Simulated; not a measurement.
# Pt4In4, r2SCAN: a self-consistent calculation at fixed positions

Program: an electronic-structure code (development build), plane waves with its own PAW datasets. The cell is disordered. It was generated, and needn't be a real material.

## Input

Lengths are in Å, energies in eV and positions fractional. Keys for the starting density, mixing and convergence are left out.

```yaml
crystal:
  lattice:
    - [4.959328, -0.125459, 0.523411]
    - [-0.06588, 5.456561, 0.006396]
    - [0.342153, 0.045691, 6.322504]
  atoms:
    - { symbol: Pt, position: [0.27691, 0.384025, 0.360548] }
    - { symbol: Pt, position: [0.504458, 0.268232, 0.946529] }
    - { symbol: Pt, position: [0.705328, 0.523485, 0.573192] }
    - { symbol: Pt, position: [0.023909, 0.545154, 0.946473] }
    - { symbol: In, position: [0.009382, 0.050439, 0.837861] }
    - { symbol: In, position: [0.900116, 0.892329, 0.269558] }
    - { symbol: In, position: [0.523725, 0.769512, 0.990486] }
    - { symbol: In, position: [0.35813, 0.88606, 0.477402] }
kpoints:
  mp_grid: { grid: [4, 4, 3], shift: [0.0, 0.5, 0.5] }
magnetization:
  spin_polarized: false
scf:
  occupations: { method: fermi_dirac }
  lower_state_search: "off"
hamiltonian:
  pseudopotentials: { kind: paw }
  xc: r2scan
basis:
  ecutwfc: 500
```

## Result

- Free energy: -72594.0942 eV per cell, -9074.2618 eV per atom (its zero depends on the PAW datasets)
- Energy extrapolated to zero smearing: -72594.0323 eV per cell
- Valence electrons: 124
- k-points at the start of the run: 24
- Spin: not polarised

Electrons near each atom are the smooth valence density's integral over a sphere (radii in Å: Pt 1.40, In 1.40). The spheres may overlap, only waves up to 11 Å⁻¹ are summed, and the values aren't ionic charges.

| Atom | Electrons |
|---|---|
| Pt 1 | 16.78 |
| Pt 2 | 16.97 |
| Pt 3 | 16.83 |
| Pt 4 | 16.93 |
| In 5 | 11.54 |
| In 6 | 11.54 |
| In 7 | 11.57 |
| In 8 | 11.52 |

Long-wave Fourier components of the smooth valence density, as its integral over the cell times exp(-iG·r), in electrons:

| h k l | d, Å | Re | Im |
|---|---|---|---|
| 0 0 1 | 6.252 | 10.2 | 2.84 |
| 0 1 0 | 5.453 | -15.3 | 2.07 |
| 1 0 0 | 4.922 | -4.81 | -3.19 |
| 1 0 1 | 4.205 | -5.48 | 3.78 |
| 0 1 1 | 4.138 | 6.69 | -7.84 |
| 0 1 -1 | 4.082 | -1.23 | -0.65 |
| 1 -1 0 | 3.726 | 12.7 | -9.19 |
| 1 0 -1 | 3.599 | 14.8 | 2.06 |
| 1 1 0 | 3.585 | -6.33 | 4.16 |
| 1 -1 1 | 3.369 | 2.77 | -5.78 |
| 1 1 1 | 3.292 | 12.3 | 24.2 |
| 0 0 2 | 3.126 | 26.7 | 28.2 |
| 1 -1 -1 | 3.055 | -19.8 | 10.9 |
| 1 1 -1 | 2.955 | -19.7 | 9.89 |

This state isn't known to be the ground state.
